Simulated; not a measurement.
# Mg2Cr4O8, PBE: a self-consistent calculation at fixed positions

Program: an electronic-structure code (development build), plane waves with its own PAW datasets. The cell is a known structure type with other elements put in, then strained and with its atoms displaced. It was generated, and needn't be a real material.

## Input

Lengths are in Å, energies in eV and positions fractional. Keys for the starting density, mixing and convergence are left out.

```yaml
crystal:
  lattice:
    - [0.081196, 4.304317, 4.021466]
    - [4.044222, -0.012521, 4.115184]
    - [3.898768, 4.252579, 0.132933]
  atoms:
    - { symbol: Mg, position: [0.065549, 0.959718, 0.975176] }
    - { symbol: Mg, position: [0.264033, 0.223261, 0.232133] }
    - { symbol: Cr, position: [0.631993, 0.608495, 0.624318] }
    - { symbol: Cr, position: [0.110411, 0.622784, 0.611348] }
    - { symbol: Cr, position: [0.638577, 0.631357, 0.139095] }
    - { symbol: Cr, position: [0.616101, 0.118083, 0.606291] }
    - { symbol: O, position: [0.409392, 0.380978, 0.405833] }
    - { symbol: O, position: [0.404064, 0.878413, 0.855077] }
    - { symbol: O, position: [0.411507, 0.384683, 0.838787] }
    - { symbol: O, position: [0.869774, 0.415424, 0.820214] }
    - { symbol: O, position: [0.847945, 0.385044, 0.393721] }
    - { symbol: O, position: [0.853506, 0.869467, 0.91388] }
    - { symbol: O, position: [0.365173, 0.814924, 0.384705] }
    - { symbol: O, position: [0.85686, 0.870859, 0.40617] }
kpoints:
  mp_grid: { grid: [4, 4, 4], shift: [0.0, 0.0, 0.0] }
magnetization:
  spin_polarized: false
scf:
  occupations: { method: fermi_dirac }
  lower_state_search: "off"
hamiltonian:
  pseudopotentials: { kind: paw }
  xc: pbe
basis:
  ecutwfc: 420
```

## Result

- Free energy: -21899.4921 eV per cell, -1564.2494 eV per atom (its zero depends on the PAW datasets)
- Energy extrapolated to zero smearing: -21899.2118 eV per cell
- Valence electrons: 124
- k-points at the start of the run: 36
- Spin: not polarised

Electrons near each atom are the smooth valence density's integral over a sphere (radii in Å: Mg 1.40, Cr 1.40, O 0.95). The spheres may overlap, only waves up to 11 Å⁻¹ are summed, and the values aren't ionic charges.

| Atom | Electrons |
|---|---|
| Mg 1 | 11.10 |
| Mg 2 | 9.91 |
| Cr 3 | 15.10 |
| Cr 4 | 15.02 |
| Cr 5 | 15.01 |
| Cr 6 | 15.13 |
| O 7 | 5.89 |
| O 8 | 5.95 |
| O 9 | 5.85 |
| O 10 | 5.81 |
| O 11 | 5.84 |
| O 12 | 5.78 |
| O 13 | 5.94 |
| O 14 | 5.86 |

Long-wave Fourier components of the smooth valence density, as its integral over the cell times exp(-iG·r), in electrons:

| h k l | d, Å | Re | Im |
|---|---|---|---|
| 0 1 0 | 4.795 | -10.4 | 13.0 |
| 1 1 1 | 4.775 | -10.8 | -11.1 |
| 1 0 0 | 4.635 | -11.7 | 10.0 |
| 0 0 1 | 4.560 | -13.4 | 10.4 |
| 1 0 1 | 4.284 | 1.48 | -3.23 |
| 1 1 0 | 3.997 | -1.21 | -1.60 |
| 0 1 1 | 3.926 | 6.26 | 0.93 |
| 2 1 1 | 2.937 | 13.4 | -0.59 |
| 1 -1 0 | 2.918 | 12.5 | -9.64 |
| 0 1 -1 | 2.908 | 15.1 | 3.92 |
| 1 2 1 | 2.884 | 15.0 | -1.76 |
| 1 1 2 | 2.871 | 13.7 | 18.2 |
| 1 0 -1 | 2.724 | 12.7 | -4.70 |
| 1 -1 1 | 2.564 | 20.1 | -20.5 |

This state isn't known to be the ground state.
